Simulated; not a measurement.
# Ag2I2, r2SCAN: a self-consistent calculation at fixed positions

Program: an electronic-structure code (development build), plane waves with its own PAW datasets. The cell is strained, with displaced atoms. It was generated, and needn't be a real material.

## Input

Lengths are in Å, energies in eV and positions fractional. Keys for the starting density, mixing and convergence are left out.

```yaml
crystal:
  lattice:
    - [-3.37922, 0.168781, 3.248097]
    - [3.33086, 0.055662, 3.199737]
    - [-0.113119, 6.341458, 0.224443]
  atoms:
    - { symbol: Ag, position: [0.993489, 0.443544, 0.257843] }
    - { symbol: Ag, position: [0.492865, 0.969764, 0.749099] }
    - { symbol: I, position: [0.064182, 0.008402, 0.004227] }
    - { symbol: I, position: [0.462017, 0.437788, 0.54153] }
kpoints:
  mp_grid: { grid: [4, 4, 3], shift: [0.0, 0.5, 0.5] }
magnetization:
  spin_polarized: false
scf:
  occupations: { method: fermi_dirac, width: 0.0154 }
  lower_state_search: "off"
hamiltonian:
  pseudopotentials: { kind: paw }
  xc: r2scan
basis:
  ecutwfc: 500
```

## Result

- Free energy: -30264.3200 eV per cell, -7566.0800 eV per atom (its zero depends on the PAW datasets)
- Energy extrapolated to zero smearing: -30264.3200 eV per cell
- Valence electrons: 72
- k-points at the start of the run: 24
- Spin: not polarised

Electrons near each atom are the smooth valence density's integral over a sphere (radii in Å: Ag 1.40, I 1.40). The spheres may overlap, only waves up to 11 Å⁻¹ are summed, and the values aren't ionic charges.

| Atom | Electrons |
|---|---|
| Ag 1 | 17.97 |
| Ag 2 | 18.19 |
| I 3 | 15.21 |
| I 4 | 15.18 |

Long-wave Fourier components of the smooth valence density, as the integral over the cell of the density times exp(-iG·r), in electrons:

| h k l | d, Å | Re | Im |
|---|---|---|---|
| 0 0 1 | 6.327 | -0.42 | 3.44 |
| 1 0 0 | 4.674 | -0.69 | -8.50 |
| 0 1 0 | 4.614 | 1.69 | -8.30 |
| 1 0 1 | 3.900 | 24.0 | -34.8 |
| 0 1 1 | 3.776 | 16.7 | 28.6 |
| 0 1 -1 | 3.682 | 29.4 | -20.4 |
| 1 0 -1 | 3.632 | 19.3 | 29.6 |
| 1 -1 0 | 3.353 | -5.11 | 0.67 |
| 1 1 0 | 3.218 | -6.88 | -6.65 |
| 0 0 2 | 3.164 | -6.51 | -4.70 |
| 1 -1 1 | 3.005 | 2.92 | -0.38 |
| 1 1 1 | 2.953 | -1.75 | -8.56 |
| 1 -1 -1 | 2.922 | -1.89 | -3.91 |
| 1 1 -1 | 2.791 | 5.09 | -10.4 |

This state isn't known to be the ground state.
